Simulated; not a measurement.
# H4Fe4O8, PBE +U: a self-consistent calculation at fixed positions

Program: an electronic-structure code (development build), plane waves with its own PAW datasets. The cell is a known structure type with other elements put in, at an estimated volume. It was generated, and needn't be a real material.

## Input

Lengths are in Å, energies in eV and positions fractional. Keys for the starting density, mixing and convergence are left out.

```yaml
crystal:
  lattice:
    - [3.04853639, 0.0, 0.0]
    - [3.04853639, -12.46313406, 0.0]
    - [0.0, 0.0, -3.8555019]
  atoms:
    - { symbol: H, position: [0.0, 0.0, 0.0] }
    - { symbol: H, position: [0.0, 0.5, 0.0] }
    - { symbol: H, position: [0.0, 0.0, 0.5] }
    - { symbol: H, position: [0.0, 0.5, 0.5] }
    - { symbol: Fe, position: [0.325, 0.175, 0.75] }
    - { symbol: Fe, position: [0.325, 0.675, 0.75] }
    - { symbol: Fe, position: [0.675, 0.325, 0.25] }
    - { symbol: Fe, position: [0.675, 0.825, 0.25] }
    - { symbol: O, position: [0.706, 0.294, 0.75] }
    - { symbol: O, position: [0.706, 0.794, 0.75] }
    - { symbol: O, position: [0.294, 0.206, 0.25] }
    - { symbol: O, position: [0.294, 0.706, 0.25] }
    - { symbol: O, position: [0.925, 0.075, 0.75] }
    - { symbol: O, position: [0.925, 0.575, 0.75] }
    - { symbol: O, position: [0.075, 0.425, 0.25] }
    - { symbol: O, position: [0.075, 0.925, 0.25] }
kpoints:
  mp_grid: { grid: [6, 2, 5], shift: [0.0, 0.5, 0.0] }
magnetization:
  spin_polarized: true
scf:
  occupations: { method: fermi_dirac }
hamiltonian:
  pseudopotentials: { kind: paw }
  xc: pbe
  hubbard:
    projectors: all-electron-ortho-atomic
    sites: [{ species: Fe, l: d, u_eff: 3.72 }]
basis:
  ecutwfc: 420
```

## Result

- Free energy: -22515.0400 eV per cell, -1407.1900 eV per atom (its zero depends on the PAW datasets)
- Energy extrapolated to zero smearing: -22515.0390 eV per cell
- Valence electrons: 116
- k-points at the start of the run: 30 (the crystal's symmetry wasn't imposed)
- Spin: collinear
- Total spin moment of the cell: about 0.0 μB

Electrons near each atom are the smooth valence density's integral over a sphere (radii in Å: H 0.66, Fe 1.40, O 0.95). The spheres may overlap, only waves up to 11 Å⁻¹ are summed, and the values aren't ionic charges. The spin moments are the program's own, from other spheres that don't overlap.

| Atom | Electrons | Spin moment, μB |
|---|---|---|
| H 1 | 0.61 | 0.00 |
| H 2 | 0.61 | 0.00 |
| H 3 | 0.61 | 0.00 |
| H 4 | 0.61 | 0.00 |
| Fe 5 | 15.86 | -3.89 |
| Fe 6 | 15.86 | -3.89 |
| Fe 7 | 15.86 | 3.89 |
| Fe 8 | 15.86 | 3.89 |
| O 9 | 5.74 | 0.03 |
| O 10 | 5.74 | 0.03 |
| O 11 | 5.74 | -0.03 |
| O 12 | 5.74 | -0.03 |
| O 13 | 5.76 | -0.11 |
| O 14 | 5.76 | -0.11 |
| O 15 | 5.76 | 0.11 |
| O 16 | 5.76 | 0.11 |

Long-wave Fourier components of the smooth valence density, as its integral over the cell times exp(-iG·r), in electrons:

| h k l | d, Å | Re | Im |
|---|---|---|---|
| 0 2 0 | 6.232 | -36.6 | 0.00 |
| 0 2 1 | 3.279 | 43.0 | 0.00 |
| 0 2 -1 | 3.279 | -43.0 | 0.00 |
| 0 4 0 | 3.116 | -9.36 | 0.00 |
| 1 0 0 | 2.961 | -7.08 | 0.00 |
| 1 2 0 | 2.961 | -7.08 | 0.00 |
| 1 4 0 | 2.458 | 54.3 | 0.00 |
| 1 -2 0 | 2.458 | 54.3 | 0.00 |
| 0 4 1 | 2.423 | -9.08 | 0.00 |
| 0 4 -1 | 2.423 | 9.08 | 0.00 |
| 1 0 1 | 2.349 | 13.1 | 0.00 |
| 1 0 -1 | 2.349 | -13.1 | 0.00 |
| 1 2 1 | 2.349 | -13.1 | 0.00 |
| 1 2 -1 | 2.349 | 13.1 | 0.00 |

This state isn't known to be the ground state.
